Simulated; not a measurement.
# Sn2Mn2Co4, a composed functional: a self-consistent calculation at fixed positions

Program: an electronic-structure code (development build), plane waves with its own PAW datasets. The cell is a slab in vacuum. It was generated, and needn't be a real material.

## Input

Lengths are in Å, energies in eV and positions fractional. Keys for the starting density, mixing and convergence are left out.

```yaml
crystal:
  lattice:
    - [4.243322, 0.0, 0.0]
    - [0.208369, -4.258883, 0.0]
    - [0.0, 0.0, 14.130156]
  atoms:
    - { symbol: Sn, position: [0.391706, 0.354464, 0.05482] }
    - { symbol: Sn, position: [0.957242, 0.762943, 0.262564] }
    - { symbol: Mn, position: [0.88651, 0.862586, 0.05147] }
    - { symbol: Mn, position: [0.437138, 0.272206, 0.260076] }
    - { symbol: Co, position: [0.920467, 0.319328, 0.162014] }
    - { symbol: Co, position: [0.49178, 0.732107, 0.364853] }
    - { symbol: Co, position: [0.416076, 0.821074, 0.153378] }
    - { symbol: Co, position: [0.982558, 0.237195, 0.361544] }
kpoints:
  mp_grid: { grid: [4, 4, 1], shift: [0.5, 0.5, 0.0] }
magnetization:
  spin_polarized: false
scf:
  occupations: { method: fermi_dirac, width: 0.046 }
  lower_state_search: "off"
hamiltonian:
  pseudopotentials: { kind: paw }
  xc:
    exchange: { pbe: { weight: 1.0, kappa: 1.171, mu: 0.1205 } }
    correlation: { pbe: { weight: 1.0, beta: 0.0351 } }
basis:
  ecutwfc: 420
```

## Result

- Free energy: -40029.0289 eV per cell, -5003.6286 eV per atom (its zero depends on the PAW datasets)
- Energy extrapolated to zero smearing: -40028.9194 eV per cell
- Valence electrons: 126
- k-points at the start of the run: 8
- Spin: not polarised

Electrons near each atom are the smooth valence density's integral over a sphere (radii in Å: Sn 1.40, Mn 1.40, Co 1.39). The spheres may overlap, only waves up to 11 Å⁻¹ are summed, and the values aren't ionic charges.

| Atom | Electrons |
|---|---|
| Sn 1 | 12.40 |
| Sn 2 | 12.66 |
| Mn 3 | 14.20 |
| Mn 4 | 14.58 |
| Co 5 | 16.92 |
| Co 6 | 16.38 |
| Co 7 | 16.90 |
| Co 8 | 16.43 |

Long-wave Fourier components of the smooth valence density, as its integral over the cell times exp(-iG·r), in electrons:

| h k l | d, Å | Re | Im |
|---|---|---|---|
| 0 0 1 | 14.130 | 21.2 | -90.8 |
| 0 0 2 | 7.065 | -22.9 | -10.3 |
| 0 0 3 | 4.710 | 13.6 | -17.6 |
| 0 1 0 | 4.259 | 0.44 | -0.90 |
| 1 0 0 | 4.238 | -0.05 | -0.01 |
| 0 1 1 | 4.078 | -0.01 | 2.26 |
| 0 1 -1 | 4.078 | 4.66 | 0.61 |
| 1 0 1 | 4.060 | -0.06 | 1.00 |
| 1 0 -1 | 4.060 | 1.98 | 0.06 |
| 0 1 2 | 3.647 | 3.87 | 3.24 |
| 0 1 -2 | 3.647 | 1.89 | 6.80 |
| 1 0 2 | 3.635 | 0.56 | 2.24 |
| 1 0 -2 | 3.635 | 1.38 | 2.98 |
| 0 0 4 | 3.533 | -19.8 | -14.3 |

This state isn't known to be the ground state.
